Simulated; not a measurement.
# NC2H5, r2SCAN: a self-consistent calculation at fixed positions

Program: an electronic-structure code (development build), plane waves with its own PAW datasets. The system is an isolated atom, molecule or cluster in a periodic box.

## Input

Lengths are in Å, energies in eV and positions fractional. Keys for the starting density, mixing and convergence are left out.

```yaml
crystal:
  lattice:
    - [11.109501, 0.0, 0.0]
    - [0.0, 10.630141, 0.0]
    - [0.0, 0.0, 9.80417]
  atoms:
    - { symbol: "N", position: [0.494301618, 0.451803524, 0.430237198], spin: 0.3333 }
    - { symbol: C, position: [0.435921306, 0.55582029, 0.505292552], spin: 0.3333 }
    - { symbol: C, position: [0.607597908, 0.43206928, 0.444892345], spin: 0.3333 }
    - { symbol: H, position: [0.456431873, 0.643438002, 0.452084956] }
    - { symbol: H, position: [0.470288835, 0.557767965, 0.606064308] }
    - { symbol: H, position: [0.341603043, 0.540693509, 0.503959651] }
    - { symbol: H, position: [0.658396957, 0.490901942, 0.512609797] }
    - { symbol: H, position: [0.650816816, 0.356561998, 0.393935692] }
kpoints:
  mp_grid: { grid: [1, 1, 1], shift: [0.0, 0.0, 0.0] }
magnetization:
  spin_polarized: true
scf:
  occupations: { method: fermi_dirac }
hamiltonian:
  pseudopotentials: { kind: paw }
  xc: r2scan
basis:
  ecutwfc: 500
total_charge: 1
```

## Result

- Free energy: -960.4001 eV per cell, -120.0500 eV per atom (its zero depends on the PAW datasets)
- Energy extrapolated to zero smearing: -960.4001 eV per cell
- Valence electrons: 17
- k-points at the start of the run: 1
- Spin: collinear
- Total spin moment of the cell: about 1.0 μB

Electrons near each atom are the smooth valence density's integral over a sphere (radii in Å: N 1.02, C 1.06, H 0.66). The spheres may overlap, only waves up to 11 Å⁻¹ are summed, and the values aren't ionic charges. The spin moments are the program's own, from other spheres that don't overlap.

| Atom | Electrons | Spin moment, μB |
|---|---|---|
| N 1 | 5.15 | 0.41 |
| C 2 | 4.70 | 0.02 |
| C 3 | 4.72 | -0.02 |
| H 4 | 0.86 | 0.01 |
| H 5 | 0.89 | 0.02 |
| H 6 | 0.90 | 0.01 |
| H 7 | 0.85 | 0.04 |
| H 8 | 0.88 | 0.02 |

Long-wave Fourier components of the smooth valence density, as its integral over the cell times exp(-iG·r), in electrons:

| h k l | d, Å | Re | Im |
|---|---|---|---|
| 1 0 0 | 11.110 | -14.2 | 0.88 |
| 0 1 0 | 10.630 | -14.9 | -1.11 |
| 0 0 1 | 9.804 | -15.2 | -3.24 |
| 1 1 0 | 7.681 | 14.8 | 0.07 |
| 1 -1 0 | 7.681 | 10.2 | -1.32 |
| 1 0 1 | 7.351 | 13.8 | 2.08 |
| 1 0 -1 | 7.351 | 11.6 | -3.35 |
| 0 1 1 | 7.207 | 12.0 | 3.52 |
| 0 1 -1 | 7.207 | 14.8 | -1.90 |
| 1 1 1 | 6.046 | -13.0 | -2.92 |
| 1 1 -1 | 6.046 | -13.5 | 2.84 |
| 1 -1 1 | 6.046 | -11.2 | -0.80 |
| 1 -1 -1 | 6.046 | -7.08 | 2.68 |
| 2 0 0 | 5.555 | 7.96 | -0.45 |

This state isn't known to be the ground state.
